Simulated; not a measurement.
# Pt2MnSiTe4, PBE: a self-consistent calculation at fixed positions

Program: an electronic-structure code (development build), plane waves with its own PAW datasets. The cell is a known structure type with other elements put in, at an estimated volume. It was generated, and needn't be a real material.

## Input

Lengths are in Å, energies in eV and positions fractional. Keys for the starting density, mixing and convergence are left out.

```yaml
crystal:
  lattice:
    - [-3.959798, 3.959798, 3.282781]
    - [3.959798, -3.959798, 3.282781]
    - [3.959798, 3.959798, -3.282781]
  atoms:
    - { symbol: Pt, position: [0.5, 0.0, 0.5] }
    - { symbol: Pt, position: [0.0, 0.5, 0.5] }
    - { symbol: Mn, position: [0.5, 0.5, 0.0] }
    - { symbol: Si, position: [0.0, 0.0, 0.0] }
    - { symbol: Te, position: [0.40448, 0.40448, 0.34576] }
    - { symbol: Te, position: [0.59552, 0.94128, 0.0] }
    - { symbol: Te, position: [0.05872, 0.05872, 0.65424] }
    - { symbol: Te, position: [0.94128, 0.59552, 0.0] }
kpoints:
  mp_grid: { grid: [4, 4, 3], shift: [0.0, 0.0, 0.5] }
magnetization:
  spin_polarized: false
scf:
  occupations: { method: fermi_dirac }
  lower_state_search: "off"
hamiltonian:
  pseudopotentials: { kind: paw }
  xc: pbe
basis:
  ecutwfc: 420
```

## Result

- Free energy: -57495.6846 eV per cell, -7186.9606 eV per atom (its zero depends on the PAW datasets)
- Energy extrapolated to zero smearing: -57495.5498 eV per cell
- Valence electrons: 119
- k-points at the start of the run: 17
- Spin: not polarised

Electrons near each atom are the smooth valence density's integral over a sphere (radii in Å: Pt 1.40, Mn 1.40, Si 1.40, Te 1.40). The spheres may overlap, only waves up to 11 Å⁻¹ are summed, and the values aren't ionic charges.

| Atom | Electrons |
|---|---|
| Pt 1 | 16.57 |
| Pt 2 | 16.57 |
| Mn 3 | 14.36 |
| Si 4 | 3.62 |
| Te 5 | 14.07 |
| Te 6 | 14.07 |
| Te 7 | 14.07 |
| Te 8 | 14.07 |

Long-wave Fourier components of the smooth valence density, as its integral over the cell times exp(-iG·r), in electrons:

| h k l | d, Å | Re | Im |
|---|---|---|---|
| 0 0 1 | 5.600 | -3.31 | 0.00 |
| 1 -1 0 | 5.600 | -3.32 | 0.00 |
| 0 1 0 | 5.054 | -7.74 | 0.00 |
| 0 1 -1 | 5.054 | -7.74 | 0.00 |
| 1 0 0 | 5.054 | -7.74 | 0.00 |
| 1 0 -1 | 5.054 | -7.74 | 0.00 |
| 1 -1 1 | 3.960 | 14.7 | 0.00 |
| 1 -1 -1 | 3.960 | 14.7 | 0.00 |
| 1 1 -1 | 3.283 | -3.40 | 0.00 |
| 0 1 1 | 3.117 | -10.6 | 28.0 |
| 0 1 -2 | 3.117 | -10.6 | 28.0 |
| 1 0 1 | 3.117 | -10.6 | 28.0 |
| 1 0 -2 | 3.117 | -10.6 | 28.0 |
| 1 -2 0 | 3.117 | -10.6 | 28.0 |

This state isn't known to be the ground state.
